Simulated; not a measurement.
# CoMo2Cl6, PBEsol: a self-consistent calculation at fixed positions

Program: an electronic-structure code (development build), plane waves with its own PAW datasets. The cell is a known structure type with other elements put in, then strained and with its atoms displaced. It was generated, and needn't be a real material.

## Input

Lengths are in Å, energies in eV and positions fractional. Keys for the starting density, mixing and convergence are left out.

```yaml
crystal:
  lattice:
    - [0.029052, 4.642462, -0.017138]
    - [6.276966, -2.282904, 0.188512]
    - [3.069015, 0.050263, -8.206731]
  atoms:
    - { symbol: Co, position: [0.009431, 0.997395, 0.008042] }
    - { symbol: Mo, position: [0.818329, 0.590138, 0.678633] }
    - { symbol: Mo, position: [0.180793, 0.410035, 0.333961] }
    - { symbol: Cl, position: [0.709336, 0.31083, 0.889714] }
    - { symbol: Cl, position: [0.331731, 0.714058, 0.129537] }
    - { symbol: Cl, position: [0.968346, 0.933253, 0.730305] }
    - { symbol: Cl, position: [0.03648, 0.064512, 0.291443] }
    - { symbol: Cl, position: [0.701259, 0.390407, 0.418762] }
    - { symbol: Cl, position: [0.334349, 0.623845, 0.576263] }
kpoints:
  mp_grid: { grid: [4, 3, 2], shift: [0.5, 0.0, 0.5] }
magnetization:
  spin_polarized: false
scf:
  occupations: { method: gaussian, width: 0.0753 }
  lower_state_search: "off"
hamiltonian:
  pseudopotentials: { kind: paw }
  xc: pbesol
basis:
  ecutwfc: 420
```

## Result

- Free energy: -21250.9430 eV per cell, -2361.2159 eV per atom (its zero depends on the PAW datasets)
- Energy extrapolated to zero smearing: -21250.9186 eV per cell
- Valence electrons: 87
- k-points at the start of the run: 12
- Spin: not polarised

Electrons near each atom are the smooth valence density's integral over a sphere (radii in Å: Co 1.39, Mo 1.40, Cl 1.28). The spheres may overlap, only waves up to 11 Å⁻¹ are summed, and the values aren't ionic charges.

| Atom | Electrons |
|---|---|
| Co 1 | 15.88 |
| Mo 2 | 12.76 |
| Mo 3 | 12.78 |
| Cl 4 | 6.34 |
| Cl 5 | 6.29 |
| Cl 6 | 6.20 |
| Cl 7 | 6.21 |
| Cl 8 | 6.30 |
| Cl 9 | 6.24 |

Long-wave Fourier components of the smooth valence density, as its integral over the cell times exp(-iG·r), in electrons:

| h k l | d, Å | Re | Im |
|---|---|---|---|
| 0 0 1 | 8.291 | -0.07 | -0.92 |
| 0 1 0 | 5.956 | -5.59 | 1.01 |
| 0 1 1 | 5.808 | 15.8 | -0.83 |
| 1 0 0 | 4.338 | 24.9 | -0.04 |
| 1 -1 0 | 4.312 | 16.0 | -0.70 |
| 0 1 -1 | 4.232 | 34.8 | 1.38 |
| 0 0 2 | 4.146 | -0.12 | 0.79 |
| 0 1 2 | 4.076 | 35.5 | -3.54 |
| 1 0 1 | 4.058 | -10.1 | 0.37 |
| 1 -1 -1 | 4.010 | -10.2 | -1.97 |
| 1 -1 1 | 3.664 | 25.9 | -2.04 |
| 1 0 -1 | 3.660 | 27.5 | 0.24 |
| 1 0 2 | 3.204 | 0.58 | 0.59 |
| 1 -1 -2 | 3.167 | 6.53 | 0.97 |

This state isn't known to be the ground state.
